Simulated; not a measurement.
# Gd6Pd6Cd5, PBE: a self-consistent calculation at fixed positions

Program: an electronic-structure code (development build), plane waves with its own PAW datasets. The cell is a crystal's, with a point defect. It was generated, and needn't be a real material.

## Input

Lengths are in Å, energies in eV and positions fractional. Keys for the starting density, mixing and convergence are left out.

```yaml
crystal:
  lattice:
    - [3.845843, 6.660943, 0.001425]
    - [-3.844814, 6.660349, -0.000212]
    - [0.001692, 0.000724, 7.948957]
  atoms:
    - { symbol: Gd, position: [0.618788, 0.423245, 0.995496] }
    - { symbol: Gd, position: [0.601577, 0.410462, 0.50133] }
    - { symbol: Gd, position: [0.400629, 0.984041, 0.989916] }
    - { symbol: Gd, position: [0.404829, 0.987739, 0.475916] }
    - { symbol: Gd, position: [0.009229, 0.584435, 0.998769] }
    - { symbol: Gd, position: [0.018133, 0.601895, 0.502117] }
    - { symbol: Pd, position: [0.992848, 0.018156, 0.990954] }
    - { symbol: Pd, position: [0.983189, 0.004376, 0.508167] }
    - { symbol: Pd, position: [0.688098, 0.643392, 0.222575] }
    - { symbol: Pd, position: [0.649715, 0.682363, 0.738098] }
    - { symbol: Pd, position: [0.332753, 0.316813, 0.244669] }
    - { symbol: Pd, position: [0.341227, 0.311585, 0.761924] }
    - { symbol: Cd, position: [0.253021, 0.755866, 0.270629] }
    - { symbol: Cd, position: [0.239271, 0.7703, 0.744594] }
    - { symbol: Cd, position: [0.742504, 0.008622, 0.269304] }
    - { symbol: Cd, position: [0.779237, 0.977963, 0.759275] }
    - { symbol: Cd, position: [0.978508, 0.263549, 0.746738] }
kpoints:
  mp_grid: { grid: [3, 3, 3], shift: [0.0, 0.0, 0.5] }
magnetization:
  spin_polarized: false
scf:
  occupations: { method: gaussian, width: 0.0376 }
  lower_state_search: "off"
hamiltonian:
  pseudopotentials: { kind: paw }
  xc: pbe
basis:
  ecutwfc: 420
```

## Result

- Free energy: -139067.7358 eV per cell, -8180.4550 eV per atom (its zero depends on the PAW datasets)
- Energy extrapolated to zero smearing: -139067.7183 eV per cell
- Valence electrons: 316
- k-points at the start of the run: 14
- Spin: not polarised

Electrons near each atom are the smooth valence density's integral over a sphere (radii in Å: Gd 1.40, Pd 1.40, Cd 1.40). The spheres may overlap, only waves up to 11 Å⁻¹ are summed, and the values aren't ionic charges.

| Atom | Electrons |
|---|---|
| Gd 1 | 15.87 |
| Gd 2 | 15.81 |
| Gd 3 | 15.84 |
| Gd 4 | 15.82 |
| Gd 5 | 15.82 |
| Gd 6 | 15.81 |
| Pd 7 | 17.33 |
| Pd 8 | 17.42 |
| Pd 9 | 17.30 |
| Pd 10 | 17.32 |
| Pd 11 | 17.24 |
| Pd 12 | 17.22 |
| Cd 13 | 18.82 |
| Cd 14 | 18.88 |
| Cd 15 | 18.82 |
| Cd 16 | 18.89 |
| Cd 17 | 18.88 |

Long-wave Fourier components of the smooth valence density, as its integral over the cell times exp(-iG·r), in electrons:

| h k l | d, Å | Re | Im |
|---|---|---|---|
| 0 0 1 | 7.949 | -1.00 | 20.5 |
| 1 0 0 | 6.661 | 2.57 | 4.35 |
| 1 1 0 | 6.661 | 18.1 | 8.30 |
| 0 1 0 | 6.660 | 18.5 | 19.4 |
| 1 0 1 | 5.106 | -2.03 | 23.5 |
| 1 1 1 | 5.106 | 10.2 | -3.27 |
| 0 1 -1 | 5.106 | -16.6 | -7.30 |
| 1 1 -1 | 5.105 | -22.4 | -12.7 |
| 0 1 1 | 5.104 | 7.66 | -0.74 |
| 1 0 -1 | 5.104 | 1.98 | -18.6 |
| 0 0 2 | 3.974 | -28.3 | 8.28 |
| 2 1 0 | 3.846 | 25.2 | 21.1 |
| 1 -1 0 | 3.845 | 15.2 | -7.00 |
| 1 2 0 | 3.845 | 36.2 | 17.1 |

This state isn't known to be the ground state.
